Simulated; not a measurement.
# Mo6NaSe8, r2SCAN: a self-consistent calculation at fixed positions

Program: an electronic-structure code (development build), plane waves with its own PAW datasets. The cell is strained, with displaced atoms. It was generated, and needn't be a real material.

## Input

Lengths are in Å, energies in eV and positions fractional. Keys for the starting density, mixing and convergence are left out.

```yaml
crystal:
  lattice:
    - [4.790091, 2.739662, 3.925493]
    - [-4.829576, 2.777266, 3.947275]
    - [0.012824, -5.522758, 3.940509]
  atoms:
    - { symbol: Mo, position: [0.409667, 0.556606, 0.219635] }
    - { symbol: Mo, position: [0.238622, 0.422462, 0.56052] }
    - { symbol: Mo, position: [0.573694, 0.237206, 0.410594] }
    - { symbol: Mo, position: [0.579886, 0.433842, 0.763821] }
    - { symbol: Mo, position: [0.759002, 0.582941, 0.452064] }
    - { symbol: Mo, position: [0.449946, 0.769247, 0.588949] }
    - { symbol: Na, position: [0.008017, 0.999647, 0.000619] }
    - { symbol: Se, position: [0.755268, 0.373618, 0.115997] }
    - { symbol: Se, position: [0.130933, 0.751986, 0.372267] }
    - { symbol: Se, position: [0.379021, 0.109899, 0.755664] }
    - { symbol: Se, position: [0.234491, 0.636217, 0.874448] }
    - { symbol: Se, position: [0.873915, 0.236652, 0.629701] }
    - { symbol: Se, position: [0.62027, 0.893405, 0.247546] }
    - { symbol: Se, position: [0.214856, 0.22946, 0.239074] }
    - { symbol: Se, position: [0.774872, 0.782497, 0.761713] }
kpoints:
  mp_grid: { grid: [3, 3, 3], shift: [0.5, 0.5, 0.0] }
magnetization:
  spin_polarized: false
scf:
  occupations: { method: fermi_dirac, width: 0.1194 }
  lower_state_search: "off"
hamiltonian:
  pseudopotentials: { kind: paw }
  xc: r2scan
basis:
  ecutwfc: 500
```

## Result

- Free energy: -75128.8082 eV per cell, -5008.5872 eV per atom (its zero depends on the PAW datasets)
- Energy extrapolated to zero smearing: -75128.6264 eV per cell
- Valence electrons: 221
- k-points at the start of the run: 14
- Spin: not polarised

Electrons near each atom are the smooth valence density's integral over a sphere (radii in Å: Mo 1.40, Na 1.40, Se 1.40). The spheres may overlap, only waves up to 11 Å⁻¹ are summed, and the values aren't ionic charges.

| Atom | Electrons |
|---|---|
| Mo 1 | 12.66 |
| Mo 2 | 12.72 |
| Mo 3 | 12.76 |
| Mo 4 | 12.76 |
| Mo 5 | 12.75 |
| Mo 6 | 12.80 |
| Na 7 | 8.33 |
| Se 8 | 15.15 |
| Se 9 | 15.16 |
| Se 10 | 15.12 |
| Se 11 | 15.16 |
| Se 12 | 15.15 |
| Se 13 | 15.11 |
| Se 14 | 15.14 |
| Se 15 | 15.19 |

Long-wave Fourier components of the smooth valence density, as its integral over the cell times exp(-iG·r), in electrons:

| h k l | d, Å | Re | Im |
|---|---|---|---|
| 0 1 0 | 6.828 | -24.4 | -0.12 |
| 0 0 1 | 6.784 | -28.4 | 1.79 |
| 1 0 0 | 6.772 | -27.6 | 0.46 |
| 0 1 1 | 4.821 | 4.00 | 0.72 |
| 1 0 1 | 4.814 | 6.23 | -2.46 |
| 1 -1 0 | 4.810 | 3.89 | 1.84 |
| 1 1 0 | 4.806 | 10.3 | 1.29 |
| 0 1 -1 | 4.804 | 11.4 | -1.40 |
| 1 0 -1 | 4.772 | 12.0 | -1.20 |
| 1 1 1 | 3.938 | 11.5 | -0.39 |
| 1 -1 1 | 3.931 | 9.77 | -1.22 |
| 1 -1 -1 | 3.917 | 6.19 | -2.46 |
| 1 1 -1 | 3.906 | 12.0 | 0.12 |
| 0 2 0 | 3.414 | -30.7 | 1.19 |

This state isn't known to be the ground state.
